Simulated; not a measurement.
# Dy3Pd3Mg3, PBE: a self-consistent calculation at fixed positions

Program: an electronic-structure code (development build), plane waves with its own PAW datasets. The cell is a known structure type with other elements put in, then strained and with its atoms displaced. It was generated, and needn't be a real material.

## Input

Lengths are in Å, energies in eV and positions fractional. Keys for the starting density, mixing and convergence are left out.

```yaml
crystal:
  lattice:
    - [3.657064, 6.471411, 0.031694]
    - [-3.604902, 6.441296, -0.002045]
    - [0.018044, 0.009155, 3.977414]
  atoms:
    - { symbol: Dy, position: [0.588551, 0.421484, 0.476044] }
    - { symbol: Dy, position: [0.431927, 0.993842, 0.486702] }
    - { symbol: Dy, position: [0.005939, 0.589028, 0.486602] }
    - { symbol: Pd, position: [0.999973, 0.999959, 0.472088] }
    - { symbol: Mg, position: [0.245328, 0.763017, 0.002108] }
    - { symbol: Mg, position: [0.752999, 0.999107, 0.989576] }
    - { symbol: Mg, position: [0.000643, 0.251892, 0.010451] }
    - { symbol: Pd, position: [0.323541, 0.336868, 0.986241] }
    - { symbol: Pd, position: [0.668939, 0.666712, 0.981812] }
kpoints:
  mp_grid: { grid: [3, 3, 5], shift: [0.0, 0.5, 0.0] }
magnetization:
  spin_polarized: false
scf:
  occupations: { method: fermi_dirac }
  lower_state_search: "off"
hamiltonian:
  pseudopotentials: { kind: paw }
  xc: pbe
basis:
  ecutwfc: 420
```

## Result

- Free energy: -58501.1607 eV per cell, -6500.1290 eV per atom (its zero depends on the PAW datasets)
- Energy extrapolated to zero smearing: -58499.9758 eV per cell
- Valence electrons: 144
- k-points at the start of the run: 23
- Spin: not polarised

Electrons near each atom are the smooth valence density's integral over a sphere (radii in Å: Dy 1.40, Pd 1.40, Mg 1.40). The spheres may overlap, only waves up to 11 Å⁻¹ are summed, and the values aren't ionic charges.

| Atom | Electrons |
|---|---|
| Dy 1 | 17.94 |
| Dy 2 | 17.96 |
| Dy 3 | 17.97 |
| Pd 4 | 17.42 |
| Mg 5 | 9.15 |
| Mg 6 | 9.13 |
| Mg 7 | 9.13 |
| Pd 8 | 17.37 |
| Pd 9 | 17.40 |

Long-wave Fourier components of the smooth valence density, as its integral over the cell times exp(-iG·r), in electrons:

| h k l | d, Å | Re | Im |
|---|---|---|---|
| 1 1 0 | 6.456 | -4.53 | 0.19 |
| 1 0 0 | 6.351 | -2.85 | 0.95 |
| 0 1 0 | 6.307 | -3.49 | 1.91 |
| 0 0 1 | 3.977 | -6.72 | -4.54 |
| 2 1 0 | 3.716 | 17.9 | 13.9 |
| 1 2 0 | 3.689 | 13.7 | -10.4 |
| 1 -1 0 | 3.631 | 13.8 | -9.43 |
| 1 1 1 | 3.393 | -9.11 | -4.96 |
| 1 0 1 | 3.386 | -6.60 | -3.65 |
| 1 1 -1 | 3.379 | -7.74 | 2.52 |
| 0 1 -1 | 3.373 | -6.58 | 0.19 |
| 0 1 1 | 3.356 | -8.60 | -2.62 |
| 1 0 -1 | 3.356 | -5.93 | 0.94 |
| 2 2 0 | 3.228 | 19.9 | -3.97 |

This state isn't known to be the ground state.
